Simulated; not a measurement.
# Re2Mn2O7F, r2SCAN: a self-consistent calculation at fixed positions

Program: an electronic-structure code (development build), plane waves with its own PAW datasets. The cell is a crystal's, with a point defect. It was generated, and needn't be a real material.

## Input

Lengths are in Å, energies in eV and positions fractional. Keys for the starting density, mixing and convergence are left out.

```yaml
crystal:
  lattice:
    - [4.904098, 0.014128, -0.1001]
    - [0.016568, 5.88713, -0.090841]
    - [-0.355779, -0.08257, 5.219249]
  atoms:
    - { symbol: Re, position: [0.997464, 0.173723, 0.25824], spin: 2.0 }
    - { symbol: Re, position: [0.987725, 0.8363, 0.755937], spin: 2.0 }
    - { symbol: Mn, position: [0.495872, 0.679619, 0.249642], spin: -4.5 }
    - { symbol: Mn, position: [0.484262, 0.318908, 0.737885], spin: -4.5 }
    - { symbol: O, position: [0.218432, 0.105846, 0.934223] }
    - { symbol: O, position: [0.797648, 0.106208, 0.551995] }
    - { symbol: O, position: [0.787334, 0.896154, 0.065146] }
    - { symbol: O, position: [0.202709, 0.900873, 0.443694] }
    - { symbol: O, position: [0.258199, 0.368036, 0.387364] }
    - { symbol: O, position: [0.736322, 0.37484, 0.123979] }
    - { symbol: F, position: [0.739781, 0.636513, 0.608023] }
    - { symbol: O, position: [0.24751, 0.628197, 0.87288] }
kpoints:
  mp_grid: { grid: [4, 3, 4], shift: [0.0, 0.0, 0.0] }
magnetization:
  spin_polarized: true
scf:
  occupations: { method: fermi_dirac }
hamiltonian:
  pseudopotentials: { kind: paw }
  xc: r2scan
basis:
  ecutwfc: 500
```

## Result

- Free energy: -34359.1158 eV per cell, -2863.2596 eV per atom (its zero depends on the PAW datasets)
- Energy extrapolated to zero smearing: -34359.0715 eV per cell
- Valence electrons: 109
- k-points at the start of the run: 26
- Spin: collinear
- Total spin moment of the cell: about -7.0 μB

Electrons near each atom are the smooth valence density's integral over a sphere (radii in Å: Re 1.40, Mn 1.40, O 0.95, F 0.96). The spheres may overlap, only waves up to 11 Å⁻¹ are summed, and the values aren't ionic charges. The spin moments are the program's own, from other spheres that don't overlap.

| Atom | Electrons | Spin moment, μB |
|---|---|---|
| Re 1 | 14.32 | 0.37 |
| Re 2 | 14.32 | 0.71 |
| Mn 3 | 13.84 | -4.18 |
| Mn 4 | 13.89 | -4.08 |
| O 5 | 5.68 | 0.03 |
| O 6 | 5.73 | -0.06 |
| O 7 | 5.72 | 0.00 |
| O 8 | 5.70 | 0.01 |
| O 9 | 5.78 | 0.01 |
| O 10 | 5.72 | 0.06 |
| F 11 | 6.88 | 0.05 |
| O 12 | 5.73 | 0.02 |

Long-wave Fourier components of the smooth valence density, as its integral over the cell times exp(-iG·r), in electrons:

| h k l | d, Å | Re | Im |
|---|---|---|---|
| 0 1 0 | 5.885 | 2.81 | 0.21 |
| 0 0 1 | 5.209 | -2.75 | 0.40 |
| 1 0 0 | 4.886 | 2.07 | 0.22 |
| 0 1 -1 | 3.962 | 2.94 | 0.74 |
| 0 1 1 | 3.842 | -1.41 | 1.34 |
| 1 1 0 | 3.765 | 21.4 | 0.34 |
| 1 -1 0 | 3.753 | 26.3 | 0.29 |
| 1 0 -1 | 3.732 | -1.02 | -1.00 |
| 1 0 1 | 3.416 | 1.23 | -0.39 |
| 1 1 -1 | 3.187 | 32.1 | 3.00 |
| 1 -1 -1 | 3.117 | -33.0 | -2.22 |
| 1 -1 1 | 2.978 | 28.9 | 2.41 |
| 0 2 0 | 2.942 | -18.0 | -0.59 |
| 1 1 1 | 2.932 | -31.4 | -1.34 |

This state isn't known to be the ground state.
